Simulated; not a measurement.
# Cs2InNaTe6, HSE06: a self-consistent calculation at fixed positions

Program: an electronic-structure code (development build), plane waves with its own PAW datasets. The cell is a known structure type with other elements put in, then strained and with its atoms displaced. It was generated, and needn't be a real material.

## Input

Lengths are in Å, energies in eV and positions fractional. Keys for the starting density, mixing and convergence are left out.

```yaml
crystal:
  lattice:
    - [0.09417, 5.436056, 5.346761]
    - [5.373134, 0.034024, 5.406907]
    - [5.362372, 5.485439, 0.044786]
  atoms:
    - { symbol: Cs, position: [0.249354, 0.251304, 0.255072] }
    - { symbol: Cs, position: [0.760526, 0.763616, 0.745864] }
    - { symbol: In, position: [0.005946, 0.989583, 0.996175] }
    - { symbol: Na, position: [0.479388, 0.507929, 0.505247] }
    - { symbol: Te, position: [0.779499, 0.231456, 0.236664] }
    - { symbol: Te, position: [0.217672, 0.770555, 0.244991] }
    - { symbol: Te, position: [0.226508, 0.775481, 0.781571] }
    - { symbol: Te, position: [0.789886, 0.237098, 0.751974] }
    - { symbol: Te, position: [0.237568, 0.215595, 0.773889] }
    - { symbol: Te, position: [0.763167, 0.791336, 0.227149] }
kpoints:
  mp_grid: { grid: [2, 2, 2], shift: [0, 0, 0] }
magnetization:
  spin_polarized: false
scf:
  occupations: { method: fermi_dirac, width: 0.0166 }
hamiltonian:
  pseudopotentials: { kind: paw }
  xc: hse06
basis:
  ecutwfc: 420
```

## Result

The hybrid ran on the mesh above. Its free energy and density were then corrected to a 3×3×3 mesh, by adding the change that a PBE run showed between the two meshes.

- Free energy: -60341.4299 eV per cell, -6034.1430 eV per atom (its zero depends on the PAW datasets)
- Valence electrons: 136
- k-points at the start of the run: 8
- Spin: not polarised

Electrons near each atom are the smooth valence density's integral over a sphere (radii in Å: Cs 1.40, In 1.40, Na 1.40, Te 1.40). The spheres may overlap, only waves up to 11 Å⁻¹ are summed, and the values aren't ionic charges.

| Atom | Electrons |
|---|---|
| Cs 1 | 6.72 |
| Cs 2 | 6.72 |
| In 3 | 12.66 |
| Na 4 | 8.45 |
| Te 5 | 14.12 |
| Te 6 | 14.18 |
| Te 7 | 14.34 |
| Te 8 | 14.16 |
| Te 9 | 14.20 |
| Te 10 | 14.25 |

Long-wave Fourier components of the smooth valence density, as its integral over the cell times exp(-iG·r), in electrons:

| h k l | d, Å | Re | Im |
|---|---|---|---|
| 1 1 1 | 6.270 | 14.2 | -0.32 |
| 0 1 0 | 6.218 | 16.7 | 0.84 |
| 0 0 1 | 6.199 | 11.1 | 0.31 |
| 1 0 0 | 6.124 | 16.5 | -1.72 |
| 1 0 1 | 5.443 | 33.4 | -0.76 |
| 1 1 0 | 5.354 | 33.8 | 0.16 |
| 0 1 1 | 5.319 | 33.5 | 1.86 |
| 1 1 2 | 3.834 | 3.68 | 3.39 |
| 0 1 -1 | 3.823 | 4.24 | 1.80 |
| 1 2 1 | 3.811 | 5.09 | 2.14 |
| 2 1 1 | 3.811 | 4.42 | -0.23 |
| 1 -1 0 | 3.775 | 4.27 | 0.86 |
| 1 0 -1 | 3.737 | 3.35 | -1.17 |
| 2 1 2 | 3.288 | -2.16 | -0.66 |

This state isn't known to be the ground state.
